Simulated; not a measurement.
# Cu2Ba2Te6Y2, LDA: a self-consistent calculation at fixed positions

Program: an electronic-structure code (development build), plane waves with its own PAW datasets. The cell is a slab in vacuum. It was generated, and needn't be a real material.

## Input

Lengths are in Å, energies in eV and positions fractional. Keys for the starting density, mixing and convergence are left out.

```yaml
crystal:
  lattice:
    - [4.245284, 0.0, 0.0]
    - [2.061998, -13.423799, 0.0]
    - [0.0, 0.0, 22.23022779]
  atoms:
    - { symbol: Cu, position: [0.447705, 0.642763, 0.46413593] }
    - { symbol: Cu, position: [0.226218, 0.009985, 0.56907665] }
    - { symbol: Ba, position: [0.00181, 0.510245, 0.57879123] }
    - { symbol: Ba, position: [0.633311, 0.150704, 0.45648358] }
    - { symbol: Te, position: [0.412807, 0.689611, 0.56919416] }
    - { symbol: Te, position: [0.076886, 0.25307, 0.55173474] }
    - { symbol: Te, position: [0.215558, 0.947475, 0.45076413] }
    - { symbol: Te, position: [0.457054, 0.442899, 0.47370798] }
    - { symbol: "Y", position: [0.8018, 0.827908, 0.52375143] }
    - { symbol: "Y", position: [0.039568, 0.481695, 0.38236225] }
    - { symbol: Te, position: [0.863687, 0.691586, 0.42049888] }
    - { symbol: Te, position: [0.766152, 0.968371, 0.61763775] }
kpoints:
  mp_grid: { grid: [4, 2, 1], shift: [0.5, 0.0, 0.0] }
magnetization:
  spin_polarized: false
scf:
  occupations: { method: methfessel_paxton, width: 0.1346 }
  lower_state_search: "off"
hamiltonian:
  pseudopotentials: { kind: paw }
  xc: lda
efield:
  axis: 3
  dipole_correction: true
basis:
  ecutwfc: 420
```

## Result

- Free energy: -73131.5583 eV per cell, -6094.2965 eV per atom (its zero depends on the PAW datasets)
- Energy extrapolated to zero smearing: -73131.5554 eV per cell
- Valence electrons: 176
- k-points at the start of the run: 4
- Spin: not polarised

Electrons near each atom are the smooth valence density's integral over a sphere (radii in Å: Cu 1.40, Ba 1.40, Te 1.40, Y 1.40). The spheres may overlap, only waves up to 11 Å⁻¹ are summed, and the values aren't ionic charges.

| Atom | Electrons |
|---|---|
| Cu 1 | 19.00 |
| Cu 2 | 18.57 |
| Ba 3 | 7.42 |
| Ba 4 | 7.37 |
| Te 5 | 14.37 |
| Te 6 | 14.11 |
| Te 7 | 14.18 |
| Te 8 | 14.29 |
| Y 9 | 8.94 |
| Y 10 | 8.87 |
| Te 11 | 14.40 |
| Te 12 | 14.27 |

Long-wave Fourier components of the smooth valence density, as its integral over the cell times exp(-iG·r), in electrons:

| h k l | d, Å | Re | Im |
|---|---|---|---|
| 0 0 1 | 22.230 | -158 | 7.50 |
| 0 1 0 | 13.424 | 1.75 | 30.6 |
| 0 1 1 | 11.491 | 3.31 | -6.65 |
| 0 1 -1 | 11.491 | -4.39 | -47.9 |
| 0 0 2 | 11.115 | 111 | -11.4 |
| 0 1 2 | 8.561 | -10.6 | -12.9 |
| 0 1 -2 | 8.561 | 5.33 | 49.7 |
| 0 0 3 | 7.410 | -53.9 | 9.51 |
| 0 2 0 | 6.712 | 22.4 | -13.5 |
| 0 1 3 | 6.487 | 18.5 | 21.6 |
| 0 1 -3 | 6.487 | -5.41 | -35.8 |
| 0 2 1 | 6.425 | -20.8 | 18.5 |
| 0 2 -1 | 6.425 | -12.6 | 7.42 |
| 0 2 2 | 5.746 | 9.83 | -18.5 |

This state isn't known to be the ground state.
